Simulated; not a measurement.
# O6W2, r2SCAN: a self-consistent calculation at fixed positions

Program: an electronic-structure code (development build), plane waves with its own PAW datasets. The cell is strained, with displaced atoms. It was generated, and needn't be a real material.

## Input

Lengths are in Å, energies in eV and positions fractional. Keys for the starting density, mixing and convergence are left out.

```yaml
crystal:
  lattice:
    - [5.49632718, -0.01609267, -0.02337917]
    - [-0.01609267, 5.52889851, 0.01080787]
    - [-0.01575296, 0.00728238, 3.6966416]
  atoms:
    - { symbol: O, position: [0.24325872, 0.2413091, 0.4821566] }
    - { symbol: O, position: [0.75041964, 0.75517735, 0.52228981] }
    - { symbol: W, position: [0.24941947, 0.23938368, 0.93275079] }
    - { symbol: W, position: [0.75945207, 0.74759552, 0.06787554] }
    - { symbol: O, position: [0.9994133, 0.00148671, 0.0016527] }
    - { symbol: O, position: [0.49857326, 0.00148075, 0.98329597] }
    - { symbol: O, position: [0.49646916, 0.500373, 0.99474756] }
    - { symbol: O, position: [0.01425501, 0.50359771, 0.99787554] }
kpoints:
  mp_grid: { grid: [4, 3, 5], shift: [0.0, 0.0, 0.0] }
magnetization:
  spin_polarized: false
scf:
  occupations: { method: tetrahedron }
  lower_state_search: "off"
hamiltonian:
  pseudopotentials: { kind: paw }
  xc: r2scan
basis:
  ecutwfc: 500
```

## Result

- Free energy: -24207.6188 eV per cell, -3025.9523 eV per atom (its zero depends on the PAW datasets)
- Valence electrons: 64
- k-points at the start of the run: 31
- Spin: not polarised

Electrons near each atom are the smooth valence density's integral over a sphere (radii in Å: O 0.95, W 1.40). The spheres may overlap, only waves up to 11 Å⁻¹ are summed, and the values aren't ionic charges.

| Atom | Electrons |
|---|---|
| O 1 | 6.00 |
| O 2 | 5.97 |
| W 3 | 13.70 |
| W 4 | 13.44 |
| O 5 | 5.80 |
| O 6 | 5.75 |
| O 7 | 5.73 |
| O 8 | 5.75 |

Long-wave Fourier components of the smooth valence density, as the integral over the cell of the density times exp(-iG·r), in electrons:

| h k l | d, Å | Re | Im |
|---|---|---|---|
| 0 1 0 | 5.529 | 1.02 | 0.05 |
| 1 0 0 | 5.496 | 0.88 | -0.69 |
| 1 -1 0 | 3.909 | 27.8 | -0.72 |
| 1 1 0 | 3.887 | -27.7 | 0.10 |
| 0 0 1 | 3.696 | 25.6 | 0.82 |
| 1 0 -1 | 3.079 | -4.70 | 0.27 |
| 0 1 1 | 3.079 | 4.84 | 0.50 |
| 0 1 -1 | 3.067 | -4.96 | -0.42 |
| 1 0 1 | 3.055 | 5.10 | -1.34 |
| 0 2 0 | 2.764 | -4.25 | -1.64 |
| 2 0 0 | 2.748 | -4.32 | -0.06 |
| 1 -1 -1 | 2.698 | 3.11 | -0.23 |
| 1 1 -1 | 2.683 | -3.20 | 1.11 |
| 1 -1 1 | 2.674 | 2.96 | -0.82 |

This state isn't known to be the ground state.
